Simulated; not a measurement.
# W2O2Cl8, PBE: a self-consistent calculation at fixed positions

Program: an electronic-structure code (development build), plane waves with its own PAW datasets. The cell is a slab in vacuum. It was generated, and needn't be a real material.

## Input

Lengths are in Å, energies in eV and positions fractional. Keys for the starting density, mixing and convergence are left out.

```yaml
crystal:
  lattice:
    - [3.941311, 0.0, 0.0]
    - [2.098217, 6.012249, 0.0]
    - [0.0, 0.0, 25.64713488]
  atoms:
    - { symbol: W, position: [0.607285, 0.962745, 0.47806641] }
    - { symbol: W, position: [0.159295, 0.909327, 0.71698667] }
    - { symbol: O, position: [0.160738, 0.952105, 0.47955016] }
    - { symbol: O, position: [0.714033, 0.914271, 0.7121217] }
    - { symbol: Cl, position: [0.226832, 0.796053, 0.31905443] }
    - { symbol: Cl, position: [0.823668, 0.758267, 0.55804883] }
    - { symbol: Cl, position: [0.82054, 0.642454, 0.43210954] }
    - { symbol: Cl, position: [0.37444, 0.591972, 0.66855933] }
    - { symbol: Cl, position: [0.577274, 0.148881, 0.40141671] }
    - { symbol: Cl, position: [0.137668, 0.110723, 0.63672142] }
    - { symbol: Cl, position: [0.971734, 0.32369, 0.28301333] }
    - { symbol: Cl, position: [0.550254, 0.251427, 0.52224846] }
kpoints:
  mp_grid: { grid: [5, 3, 1], shift: [0.5, 0.5, 0.0] }
magnetization:
  spin_polarized: false
scf:
  occupations: { method: fermi_dirac }
hamiltonian:
  pseudopotentials: { kind: paw }
  xc: pbe
basis:
  ecutwfc: 420
```

## Result

- Free energy: -30541.6806 eV per cell, -2545.1400 eV per atom (its zero depends on the PAW datasets)
- Energy extrapolated to zero smearing: -30541.4586 eV per cell
- Valence electrons: 96
- k-points at the start of the run: 8
- Spin: not polarised

Electrons near each atom are the smooth valence density's integral over a sphere (radii in Å: W 1.40, O 0.95, Cl 1.28). The spheres may overlap, only waves up to 11 Å⁻¹ are summed, and the values aren't ionic charges.

| Atom | Electrons |
|---|---|
| W 1 | 13.08 |
| W 2 | 12.74 |
| O 3 | 5.75 |
| O 4 | 5.76 |
| Cl 5 | 5.84 |
| Cl 6 | 6.20 |
| Cl 7 | 6.24 |
| Cl 8 | 6.19 |
| Cl 9 | 6.21 |
| Cl 10 | 6.12 |
| Cl 11 | 5.84 |
| Cl 12 | 6.39 |

Long-wave Fourier components of the smooth valence density, as the integral over the cell of the density times exp(-iG·r), in electrons:

| h k l | d, Å | Re | Im |
|---|---|---|---|
| 0 0 1 | 25.647 | -61.5 | 11.3 |
| 0 0 2 | 12.824 | 4.23 | -2.55 |
| 0 0 3 | 8.549 | 7.28 | -15.5 |
| 0 0 4 | 6.412 | 20.7 | 19.4 |
| 0 1 0 | 6.012 | 29.6 | 13.2 |
| 0 1 1 | 5.854 | -29.9 | 4.88 |
| 0 1 -1 | 5.854 | -9.36 | -18.3 |
| 0 1 2 | 5.444 | 7.47 | -5.01 |
| 0 1 -2 | 5.444 | 1.91 | -2.19 |
| 0 0 5 | 5.129 | -31.3 | -8.07 |
| 0 1 3 | 4.918 | 4.95 | -11.7 |
| 0 1 -3 | 4.918 | -14.9 | 19.0 |
| 0 1 4 | 4.386 | 7.95 | 18.6 |
| 0 1 -4 | 4.386 | 22.1 | -7.87 |

This state isn't known to be the ground state.
